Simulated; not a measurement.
# Ni2Ga2Nd, a composed functional +U: a self-consistent calculation at fixed positions

Program: an electronic-structure code (development build), plane waves with its own PAW datasets. The cell is a known structure type with other elements put in, then strained and with its atoms displaced. It was generated, and needn't be a real material.

## Input

Lengths are in Å, energies in eV and positions fractional. Keys for the starting density, mixing and convergence are left out.

```yaml
crystal:
  lattice:
    - [0.003715, 3.919373, -0.011367]
    - [3.94446, 0.003715, 0.045047]
    - [1.91858, 1.97555, -4.884182]
  atoms:
    - { symbol: Ni, position: [0.733328, 0.254042, 0.508529] }
    - { symbol: Ni, position: [0.257385, 0.749662, 0.508675] }
    - { symbol: Ga, position: [0.35137, 0.363182, 0.273122] }
    - { symbol: Ga, position: [0.61483, 0.615668, 0.756923] }
    - { symbol: Nd, position: [0.006172, 0.003262, 0.003768] }
kpoints:
  mp_grid: { grid: [5, 5, 4], shift: [0.0, 0.0, 0.0] }
magnetization:
  spin_polarized: false
scf:
  occupations: { method: tetrahedron }
hamiltonian:
  pseudopotentials: { kind: paw }
  xc: { exchange: { pbe: 0.89, rpw86: 0.11 }, correlation: pbe }
  hubbard:
    projectors: all-electron-ortho-atomic
    sites:
      - { species: Nd, l: f, u_eff: 4.86 }
      - { species: Ni, l: d, u_eff: 2.03 }
basis:
  ecutwfc: 420
```

## Result

- Free energy: -26591.5753 eV per cell, -5318.3151 eV per atom (its zero depends on the PAW datasets)
- Valence electrons: 76
- k-points at the start of the run: 51
- Spin: not polarised

Electrons near each atom are the smooth valence density's integral over a sphere (radii in Å: Ni 1.38, Ga 1.40, Nd 1.40). The spheres may overlap, only waves up to 11 Å⁻¹ are summed, and the values aren't ionic charges.

| Atom | Electrons |
|---|---|
| Ni 1 | 18.00 |
| Ni 2 | 17.99 |
| Ga 3 | 12.64 |
| Ga 4 | 12.60 |
| Nd 5 | 11.69 |

Eigenvalues of the Hubbard occupation matrices (for one spin):

- Ni 1 3d: 0.86 0.89 0.90 0.90 0.92
- Ni 2 3d: 0.86 0.89 0.90 0.90 0.92
- Nd 5 4f: 0.01 0.01 0.01 0.01 0.01 0.69 0.98

Long-wave Fourier components of the smooth valence density, as its integral over the cell times exp(-iG·r), in electrons:

| h k l | d, Å | Re | Im |
|---|---|---|---|
| 0 0 1 | 4.900 | -23.1 | 1.61 |
| 0 1 0 | 3.688 | -6.29 | -1.11 |
| 1 0 1 | 3.646 | -3.67 | -0.74 |
| 1 0 0 | 3.632 | -7.61 | -1.83 |
| 0 1 1 | 3.630 | -5.03 | -0.01 |
| 1 1 1 | 2.783 | -3.02 | 1.85 |
| 1 -1 0 | 2.777 | -2.91 | -0.48 |
| 0 1 -1 | 2.544 | 17.7 | 2.01 |
| 1 0 2 | 2.517 | 15.3 | -1.29 |
| 1 0 -1 | 2.502 | 19.1 | 2.58 |
| 0 1 2 | 2.488 | 17.1 | -1.82 |
| 0 0 2 | 2.450 | 13.3 | 0.15 |
| 1 -1 1 | 2.437 | 28.7 | -0.51 |
| 1 1 0 | 2.432 | 28.2 | 0.01 |

This state isn't known to be the ground state.
